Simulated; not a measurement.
# C4Cr4Mg4, PBE: a self-consistent calculation at fixed positions

Program: an electronic-structure code (development build), plane waves with its own PAW datasets. The cell is a known structure type with other elements put in, then strained and with its atoms displaced. It was generated, and needn't be a real material.

## Input

Lengths are in Å, energies in eV and positions fractional. Keys for the starting density, mixing and convergence are left out.

```yaml
crystal:
  lattice:
    - [6.169001, -0.032728, 0.031152]
    - [-0.01964, 3.669744, -0.009498]
    - [0.033717, -0.01713, 6.517528]
  atoms:
    - { symbol: C, position: [0.014834, 0.24421, 0.684148] }
    - { symbol: C, position: [0.489272, 0.734979, 0.191434] }
    - { symbol: C, position: [0.519172, 0.252323, 0.798994] }
    - { symbol: C, position: [0.993542, 0.748755, 0.31419] }
    - { symbol: Cr, position: [0.283524, 0.248681, 0.392834] }
    - { symbol: Cr, position: [0.208861, 0.728065, 0.885146] }
    - { symbol: Cr, position: [0.776355, 0.242504, 0.104106] }
    - { symbol: Cr, position: [0.709262, 0.743282, 0.611106] }
    - { symbol: Mg, position: [0.151978, 0.22358, 0.057452] }
    - { symbol: Mg, position: [0.344202, 0.73896, 0.567804] }
    - { symbol: Mg, position: [0.672611, 0.241387, 0.428741] }
    - { symbol: Mg, position: [0.843367, 0.740194, 0.926244] }
kpoints:
  mp_grid: { grid: [3, 5, 3], shift: [0.5, 0.5, 0.5] }
magnetization:
  spin_polarized: false
scf:
  occupations: { method: fermi_dirac }
  lower_state_search: "off"
hamiltonian:
  pseudopotentials: { kind: paw }
  xc: pbe
basis:
  ecutwfc: 420
```

## Result

- Free energy: -22177.7746 eV per cell, -1848.1479 eV per atom (its zero depends on the PAW datasets)
- Energy extrapolated to zero smearing: -22177.4203 eV per cell
- Valence electrons: 112
- k-points at the start of the run: 23
- Spin: not polarised

Electrons near each atom are the smooth valence density's integral over a sphere (radii in Å: C 1.06, Cr 1.40, Mg 1.40). The spheres may overlap, only waves up to 11 Å⁻¹ are summed, and the values aren't ionic charges.

| Atom | Electrons |
|---|---|
| C 1 | 3.28 |
| C 2 | 3.25 |
| C 3 | 3.28 |
| C 4 | 3.25 |
| Cr 5 | 13.42 |
| Cr 6 | 13.52 |
| Cr 7 | 13.47 |
| Cr 8 | 13.53 |
| Mg 9 | 9.86 |
| Mg 10 | 9.93 |
| Mg 11 | 9.85 |
| Mg 12 | 9.92 |

Long-wave Fourier components of the smooth valence density, as its integral over the cell times exp(-iG·r), in electrons:

| h k l | d, Å | Re | Im |
|---|---|---|---|
| 0 0 1 | 6.517 | -0.35 | 1.65 |
| 1 0 0 | 6.168 | 0.45 | 0.76 |
| 1 0 1 | 4.503 | 20.1 | 1.01 |
| 1 0 -1 | 4.457 | 19.1 | 0.05 |
| 0 1 0 | 3.670 | -0.87 | 0.00 |
| 0 0 2 | 3.259 | 19.9 | 1.13 |
| 0 1 -1 | 3.205 | 27.9 | 1.77 |
| 0 1 1 | 3.191 | -27.2 | -2.68 |
| 1 -1 0 | 3.168 | 0.03 | 1.03 |
| 1 1 0 | 3.139 | 1.38 | 0.36 |
| 2 0 0 | 3.084 | -37.0 | -2.39 |
| 1 0 2 | 2.893 | 18.0 | 2.30 |
| 1 0 -2 | 2.869 | -15.8 | -2.30 |
| 1 -1 1 | 2.861 | -6.93 | -1.05 |

This state isn't known to be the ground state.
